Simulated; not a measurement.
# H2Si2Eu2, PBE: a self-consistent calculation at fixed positions

Program: an electronic-structure code (development build), plane waves with its own PAW datasets. The cell is a known structure type with other elements put in, then strained and with its atoms displaced. It was generated, and needn't be a real material.

## Input

Lengths are in Å, energies in eV and positions fractional. Keys for the starting density, mixing and convergence are left out.

```yaml
crystal:
  lattice:
    - [2.118014, 3.684114, -0.014475]
    - [-2.114583, 3.682133, 0.004425]
    - [-0.037852, -0.011621, 8.508547]
  atoms:
    - { symbol: H, position: [0.34114, 0.411868, 0.263814] }
    - { symbol: H, position: [0.626707, 0.803664, 0.739758] }
    - { symbol: Si, position: [0.24561, 0.355225, 0.746562] }
    - { symbol: Si, position: [0.758839, 0.567533, 0.270179] }
    - { symbol: Eu, position: [0.007672, 0.92527, 0.985497] }
    - { symbol: Eu, position: [0.036577, 0.984703, 0.460425] }
kpoints:
  mp_grid: { grid: [5, 5, 2], shift: [0.5, 0.0, 0.0] }
magnetization:
  spin_polarized: false
scf:
  occupations: { method: fermi_dirac }
  lower_state_search: "off"
hamiltonian:
  pseudopotentials: { kind: paw }
  xc: pbe
basis:
  ecutwfc: 420
```

## Result

- Free energy: -18822.3153 eV per cell, -3137.0526 eV per atom (its zero depends on the PAW datasets)
- Energy extrapolated to zero smearing: -18821.4556 eV per cell
- Valence electrons: 44
- k-points at the start of the run: 26
- Spin: not polarised

Electrons near each atom are the smooth valence density's integral over a sphere (radii in Å: H 0.66, Si 1.40, Eu 1.40). The spheres may overlap, only waves up to 11 Å⁻¹ are summed, and the values aren't ionic charges.

| Atom | Electrons |
|---|---|
| H 1 | 0.53 |
| H 2 | 0.53 |
| Si 3 | 2.99 |
| Si 4 | 3.14 |
| Eu 5 | 14.64 |
| Eu 6 | 14.72 |

Long-wave Fourier components of the smooth valence density, as its integral over the cell times exp(-iG·r), in electrons:

| h k l | d, Å | Re | Im |
|---|---|---|---|
| 0 0 1 | 8.508 | -0.27 | -2.39 |
| 0 0 2 | 4.254 | 16.9 | 8.67 |
| 1 1 0 | 3.683 | 18.5 | 2.94 |
| 1 0 0 | 3.671 | 21.5 | -3.17 |
| 0 1 0 | 3.668 | 18.1 | 5.79 |
| 1 1 -1 | 3.383 | 1.50 | 8.69 |
| 1 0 -1 | 3.382 | -0.76 | 3.43 |
| 1 1 1 | 3.377 | -2.32 | 2.99 |
| 0 1 1 | 3.376 | -0.10 | 3.19 |
| 0 1 -1 | 3.361 | -0.99 | 4.22 |
| 1 0 1 | 3.360 | 1.90 | -0.09 |
| 0 0 3 | 2.836 | 2.72 | -3.77 |
| 1 0 -2 | 2.792 | 16.3 | -8.02 |
| 1 1 -2 | 2.788 | 17.4 | -3.29 |

This state isn't known to be the ground state.
